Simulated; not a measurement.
# O6B2Gd2, PBE: a self-consistent calculation at fixed positions

Program: an electronic-structure code (development build), plane waves with its own PAW datasets. The cell is strained, with displaced atoms. It was generated, and needn't be a real material.

## Input

Lengths are in Å, energies in eV and positions fractional. Keys for the starting density, mixing and convergence are left out.

```yaml
crystal:
  lattice:
    - [2.074309, 3.592479, 0.00121]
    - [-2.068766, 3.589279, 0.00651]
    - [-0.011066, 0.009306, 8.65014]
  atoms:
    - { symbol: O, position: [0.151527, 0.128435, 0.251302] }
    - { symbol: O, position: [0.842878, 0.307794, 0.755077] }
    - { symbol: O, position: [0.702543, 0.146871, 0.253796] }
    - { symbol: O, position: [0.850742, 0.856901, 0.75256] }
    - { symbol: O, position: [0.163921, 0.688141, 0.252235] }
    - { symbol: O, position: [0.288227, 0.850432, 0.741706] }
    - { symbol: B, position: [0.32394, 0.354426, 0.244574] }
    - { symbol: B, position: [0.65887, 0.672242, 0.740143] }
    - { symbol: Gd, position: [0.99693, 0.004036, 0.006379] }
    - { symbol: Gd, position: [0.000443, 0.999529, 0.501821] }
kpoints:
  mp_grid: { grid: [5, 5, 2], shift: [0.0, 0.5, 0.5] }
magnetization:
  spin_polarized: false
scf:
  occupations: { method: fermi_dirac }
  lower_state_search: "off"
hamiltonian:
  pseudopotentials: { kind: paw }
  xc: pbe
basis:
  ecutwfc: 420
```

## Result

- Free energy: -22361.6313 eV per cell, -2236.1631 eV per atom (its zero depends on the PAW datasets)
- Energy extrapolated to zero smearing: -22360.8229 eV per cell
- Valence electrons: 78
- k-points at the start of the run: 25
- Spin: not polarised

Electrons near each atom are the smooth valence density's integral over a sphere (radii in Å: O 0.95, B 1.15, Gd 1.40). The spheres may overlap, only waves up to 11 Å⁻¹ are summed, and the values aren't ionic charges.

| Atom | Electrons |
|---|---|
| O 1 | 5.81 |
| O 2 | 5.91 |
| O 3 | 5.87 |
| O 4 | 5.87 |
| O 5 | 6.08 |
| O 6 | 5.91 |
| B 7 | 6.16 |
| B 8 | 6.01 |
| Gd 9 | 15.88 |
| Gd 10 | 15.90 |

Long-wave Fourier components of the smooth valence density, as the integral over the cell of the density times exp(-iG·r), in electrons:

| h k l | d, Å | Re | Im |
|---|---|---|---|
| 0 0 1 | 8.650 | -0.38 | -0.49 |
| 0 0 2 | 4.325 | -8.97 | -1.30 |
| 1 0 0 | 3.591 | 31.0 | -0.11 |
| 1 1 0 | 3.591 | 32.3 | 0.10 |
| 0 1 0 | 3.586 | 31.1 | 0.19 |
| 1 1 1 | 3.319 | 8.33 | -0.45 |
| 1 0 -1 | 3.318 | 9.23 | 0.52 |
| 0 1 1 | 3.317 | -8.52 | -1.09 |
| 1 0 1 | 3.315 | -8.85 | 0.56 |
| 1 1 -1 | 3.314 | -8.69 | 0.67 |
| 0 1 -1 | 3.309 | 8.04 | -0.30 |
| 0 0 3 | 2.883 | 0.69 | -0.76 |
| 1 1 2 | 2.766 | 12.1 | -1.17 |
| 0 1 2 | 2.765 | 14.3 | -1.69 |

This state isn't known to be the ground state. Spin polarisation was switched off, and a magnetic state may lie much lower.
